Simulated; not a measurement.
# Zr2Tl, r2SCAN: a self-consistent calculation at fixed positions

Program: an electronic-structure code (development build), plane waves with its own PAW datasets. The cell is a known structure type with other elements put in, then strained and with its atoms displaced. It was generated, and needn't be a real material.

## Input

Lengths are in Å, energies in eV and positions fractional. Keys for the starting density, mixing and convergence are left out.

```yaml
crystal:
  lattice:
    - [0.056056, 3.310762, -0.019386]
    - [3.311945, 0.056056, 0.025713]
    - [1.638841, 1.717458, -5.853709]
  atoms:
    - { symbol: Zr, position: [0.363842, 0.343654, 0.321496] }
    - { symbol: Zr, position: [0.668213, 0.639573, 0.669375] }
    - { symbol: Tl, position: [0.95829, 0.984902, 0.001659] }
kpoints:
  mp_grid: { grid: [6, 6, 3], shift: [0.0, 0.0, 0.0] }
magnetization:
  spin_polarized: false
scf:
  occupations: { method: fermi_dirac, width: 0.0151 }
  lower_state_search: "off"
hamiltonian:
  pseudopotentials: { kind: paw }
  xc: r2scan
basis:
  ecutwfc: 500
```

## Result

- Free energy: -19848.6130 eV per cell, -6616.2043 eV per atom (its zero depends on the PAW datasets)
- Energy extrapolated to zero smearing: -19848.6117 eV per cell
- Valence electrons: 37
- k-points at the start of the run: 56
- Spin: not polarised

Electrons near each atom are the smooth valence density's integral over a sphere (radii in Å: Zr 1.40, Tl 1.40). The spheres may overlap, only waves up to 11 Å⁻¹ are summed, and the values aren't ionic charges.

| Atom | Electrons |
|---|---|
| Zr 1 | 10.07 |
| Zr 2 | 10.04 |
| Tl 3 | 11.63 |

Long-wave Fourier components of the smooth valence density, as its integral over the cell times exp(-iG·r), in electrons:

| h k l | d, Å | Re | Im |
|---|---|---|---|
| 0 0 1 | 5.856 | 1.79 | -0.38 |
| 0 1 0 | 3.199 | -0.15 | 0.30 |
| 1 0 1 | 3.195 | 1.42 | 2.29 |
| 1 0 0 | 3.175 | -0.07 | 2.65 |
| 0 1 1 | 3.172 | 1.91 | 0.18 |
| 0 0 2 | 2.928 | 0.25 | -0.52 |
| 0 1 -1 | 2.545 | 14.9 | 0.81 |
| 1 0 2 | 2.539 | 14.9 | 0.94 |
| 1 0 -1 | 2.509 | 14.4 | 0.31 |
| 0 1 2 | 2.505 | 14.6 | 1.41 |
| 1 1 1 | 2.381 | 13.1 | 1.59 |
| 1 -1 0 | 2.301 | 12.7 | -0.41 |
| 1 1 0 | 2.208 | 1.97 | 1.69 |
| 1 1 2 | 2.204 | -0.14 | 1.45 |

This state isn't known to be the ground state.
